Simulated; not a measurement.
# Cu2H8Na2, PBEsol: a self-consistent calculation at fixed positions

Program: an electronic-structure code (development build), plane waves with its own PAW datasets. The cell is a known structure type with other elements put in, at an estimated volume. It was generated, and needn't be a real material.

## Input

Lengths are in Å, energies in eV and positions fractional. Keys for the starting density, mixing and convergence are left out.

```yaml
crystal:
  lattice:
    - [0.0, 4.92081677, 0.0]
    - [4.92081677, 0.0, 0.0]
    - [2.46040838, 2.46040838, -5.55980687]
  atoms:
    - { symbol: Cu, position: [0.5, 0.5, 0.0], spin: 1.0 }
    - { symbol: Cu, position: [0.25, 0.75, 0.5], spin: 1.0 }
    - { symbol: H, position: [0.311, 0.909, 0.65] }
    - { symbol: H, position: [0.659, 0.289, 0.15] }
    - { symbol: H, position: [0.039, 0.441, 0.65] }
    - { symbol: H, position: [0.191, 0.561, 0.15] }
    - { symbol: H, position: [0.439, 0.341, 0.85] }
    - { symbol: H, position: [0.091, 0.961, 0.35] }
    - { symbol: H, position: [0.711, 0.809, 0.85] }
    - { symbol: H, position: [0.559, 0.689, 0.35] }
    - { symbol: Na, position: [0.0, 0.0, 0.0] }
    - { symbol: Na, position: [0.75, 0.25, 0.5] }
kpoints:
  mp_grid: { grid: [4, 4, 3], shift: [0.0, 0.0, 0.0] }
magnetization:
  spin_polarized: true
scf:
  occupations: { method: fermi_dirac }
hamiltonian:
  pseudopotentials: { kind: paw }
  xc: pbesol
basis:
  ecutwfc: 420
```

## Result

- Free energy: -16249.2999 eV per cell, -1354.1083 eV per atom (its zero depends on the PAW datasets)
- Energy extrapolated to zero smearing: -16249.2295 eV per cell
- Valence electrons: 64
- k-points at the start of the run: 26
- Spin: collinear, with every site's spin moment under 0.01 μB

Electrons near each atom are the smooth valence density's integral over a sphere (radii in Å: Cu 1.40, H 0.66, Na 1.40). The spheres may overlap, only waves up to 11 Å⁻¹ are summed, and the values aren't ionic charges.

| Atom | Electrons |
|---|---|
| Cu 1 | 18.88 |
| Cu 2 | 18.88 |
| H 3 | 0.61 |
| H 4 | 0.61 |
| H 5 | 0.61 |
| H 6 | 0.61 |
| H 7 | 0.61 |
| H 8 | 0.61 |
| H 9 | 0.61 |
| H 10 | 0.61 |
| Na 11 | 8.23 |
| Na 12 | 8.23 |

Long-wave Fourier components of the smooth valence density, as its integral over the cell times exp(-iG·r), in electrons:

| h k l | d, Å | Re | Im |
|---|---|---|---|
| 0 1 0 | 4.500 | -9.78 | 9.78 |
| 0 1 1 | 4.500 | -9.78 | -9.78 |
| 1 0 0 | 4.500 | -9.78 | -9.78 |
| 1 0 1 | 4.500 | -9.78 | 9.78 |
| 0 1 2 | 2.961 | -8.61 | 8.61 |
| 0 1 -1 | 2.961 | -8.62 | -8.62 |
| 1 0 2 | 2.961 | -8.62 | -8.62 |
| 1 0 -1 | 2.961 | -8.62 | 8.62 |
| 1 1 0 | 2.950 | 42.0 | 0.00 |
| 1 1 2 | 2.950 | 42.0 | 0.00 |
| 1 -1 1 | 2.950 | 42.0 | 0.00 |
| 1 -1 -1 | 2.950 | 42.0 | 0.00 |
| 0 0 2 | 2.780 | 39.3 | 0.00 |
| 0 2 1 | 2.460 | 35.7 | 0.00 |

This state isn't known to be the ground state.
